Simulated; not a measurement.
# GeO4Ca2, PBE: a self-consistent calculation at fixed positions

Program: an electronic-structure code (development build), plane waves with its own PAW datasets. The cell is strained, with displaced atoms. It was generated, and needn't be a real material.

## Input

Lengths are in Å, energies in eV and positions fractional. Keys for the starting density, mixing and convergence are left out.

```yaml
crystal:
  lattice:
    - [0.012178, 3.658085, -0.023456]
    - [3.867275, 0.012178, 0.052978]
    - [1.854675, 1.872787, -6.100369]
  atoms:
    - { symbol: Ge, position: [0.011727, 0.979718, 0.99989] }
    - { symbol: O, position: [0.166633, 0.156764, 0.67047] }
    - { symbol: O, position: [0.849244, 0.856045, 0.324292] }
    - { symbol: O, position: [0.029938, 0.505455, 0.99613] }
    - { symbol: O, position: [0.533634, 0.004231, 0.987973] }
    - { symbol: Ca, position: [0.327711, 0.359472, 0.295984] }
    - { symbol: Ca, position: [0.665189, 0.663723, 0.694108] }
kpoints:
  mp_grid: { grid: [5, 5, 3], shift: [0.0, 0.0, 0.5] }
magnetization:
  spin_polarized: false
scf:
  occupations: { method: fermi_dirac }
  lower_state_search: "off"
hamiltonian:
  pseudopotentials: { kind: paw }
  xc: pbe
basis:
  ecutwfc: 420
```

## Result

- Free energy: -10205.2055 eV per cell, -1457.8865 eV per atom (its zero depends on the PAW datasets)
- Energy extrapolated to zero smearing: -10205.2055 eV per cell
- Valence electrons: 58
- k-points at the start of the run: 38
- Spin: not polarised

Electrons near each atom are the smooth valence density's integral over a sphere (radii in Å: Ge 1.40, O 0.95, Ca 1.40). The spheres may overlap, only waves up to 11 Å⁻¹ are summed, and the values aren't ionic charges.

| Atom | Electrons |
|---|---|
| Ge 1 | 14.40 |
| O 2 | 5.65 |
| O 3 | 5.66 |
| O 4 | 5.77 |
| O 5 | 5.84 |
| Ca 6 | 8.49 |
| Ca 7 | 8.49 |

Long-wave Fourier components of the smooth valence density, as its integral over the cell times exp(-iG·r), in electrons:

| h k l | d, Å | Re | Im |
|---|---|---|---|
| 0 0 1 | 6.113 | 13.2 | 0.35 |
| 0 1 0 | 3.716 | 8.80 | 1.70 |
| 0 1 1 | 3.657 | 7.07 | 1.86 |
| 1 0 1 | 3.517 | 6.50 | -1.51 |
| 1 0 0 | 3.492 | 9.39 | -1.05 |
| 0 0 2 | 3.057 | 4.26 | 0.16 |
| 0 1 -1 | 2.844 | 10.6 | 0.42 |
| 0 1 2 | 2.767 | 10.3 | 1.60 |
| 1 0 2 | 2.740 | 9.84 | -0.04 |
| 1 0 -1 | 2.705 | 10.7 | 0.14 |
| 1 1 1 | 2.666 | 19.0 | 1.20 |
| 1 -1 0 | 2.648 | 18.7 | 0.50 |
| 1 -1 1 | 2.455 | -4.69 | -1.02 |
| 1 1 0 | 2.453 | -5.97 | 2.72 |

This state isn't known to be the ground state.
